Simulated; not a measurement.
# Mn2O6Y2, PBE +U: a self-consistent calculation at fixed positions

Program: an electronic-structure code (development build), plane waves with its own PAW datasets. The cell is a known structure type with other elements put in, at an estimated volume. It was generated, and needn't be a real material.

## Input

Lengths are in Å, energies in eV and positions fractional. Keys for the starting density, mixing and convergence are left out.

```yaml
crystal:
  lattice:
    - [3.9974168, 0.0, 0.0]
    - [0.0, 3.9974168, 0.0]
    - [0.0, 0.0, 7.99483359]
  atoms:
    - { symbol: Mn, position: [0.0, 0.0, 0.0], spin: 4.0 }
    - { symbol: Mn, position: [0.0, 0.0, 0.5], spin: 4.0 }
    - { symbol: O, position: [0.5, 0.0, 0.0] }
    - { symbol: O, position: [0.5, 0.0, 0.5] }
    - { symbol: O, position: [0.0, 0.5, 0.0] }
    - { symbol: O, position: [0.0, 0.5, 0.5] }
    - { symbol: O, position: [0.0, 0.0, 0.25] }
    - { symbol: O, position: [0.0, 0.0, 0.75] }
    - { symbol: "Y", position: [0.5, 0.5, 0.25] }
    - { symbol: "Y", position: [0.5, 0.5, 0.75] }
kpoints:
  mp_grid: { grid: [5, 5, 3], shift: [0.0, 0.0, 0.0] }
magnetization:
  spin_polarized: true
scf:
  occupations: { method: fermi_dirac }
hamiltonian:
  pseudopotentials: { kind: paw }
  xc: pbe
  hubbard:
    projectors: all-electron-ortho-atomic
    sites: [{ species: Mn, l: d, u_eff: 6.96 }]
basis:
  ecutwfc: 420
```

## Result

- Free energy: -18901.7253 eV per cell, -1890.1725 eV per atom (its zero depends on the PAW datasets)
- Energy extrapolated to zero smearing: -18901.7043 eV per cell
- Valence electrons: 88
- k-points at the start of the run: 12
- Spin: collinear
- Total spin moment of the cell: about 8.0 μB

Electrons near each atom are the smooth valence density's integral over a sphere (radii in Å: Mn 1.40, O 0.95, Y 1.40). The spheres may overlap, only waves up to 11 Å⁻¹ are summed, and the values aren't ionic charges. The spin moments are the program's own, from other spheres that don't overlap.

| Atom | Electrons | Spin moment, μB |
|---|---|---|
| Mn 1 | 14.98 | 3.71 |
| Mn 2 | 14.98 | 3.71 |
| O 3 | 5.65 | -0.10 |
| O 4 | 5.65 | -0.10 |
| O 5 | 5.65 | -0.10 |
| O 6 | 5.65 | -0.10 |
| O 7 | 5.65 | -0.10 |
| O 8 | 5.65 | -0.10 |
| Y 9 | 8.48 | 0.02 |
| Y 10 | 8.48 | 0.02 |

Long-wave Fourier components of the smooth valence density, as the integral over the cell of the density times exp(-iG·r), in electrons:

| h k l | d, Å | Re | Im |
|---|---|---|---|
| 0 1 0 | 3.997 | 20.5 | 0.00 |
| 1 0 0 | 3.997 | 20.5 | 0.00 |
| 0 0 2 | 3.997 | 20.5 | 0.00 |
| 1 1 0 | 2.827 | 20.7 | 0.00 |
| 1 -1 0 | 2.827 | 20.7 | 0.00 |
| 0 1 2 | 2.827 | 20.6 | 0.00 |
| 0 1 -2 | 2.827 | 20.6 | 0.00 |
| 1 0 2 | 2.827 | 20.6 | 0.00 |
| 1 0 -2 | 2.827 | 20.6 | 0.00 |
| 1 1 2 | 2.308 | -11.9 | 0.00 |
| 1 1 -2 | 2.308 | -11.9 | 0.00 |
| 1 -1 2 | 2.308 | -11.9 | 0.00 |
| 1 -1 -2 | 2.308 | -11.9 | 0.00 |
| 0 2 0 | 1.999 | 38.7 | 0.00 |

This state isn't known to be the ground state.
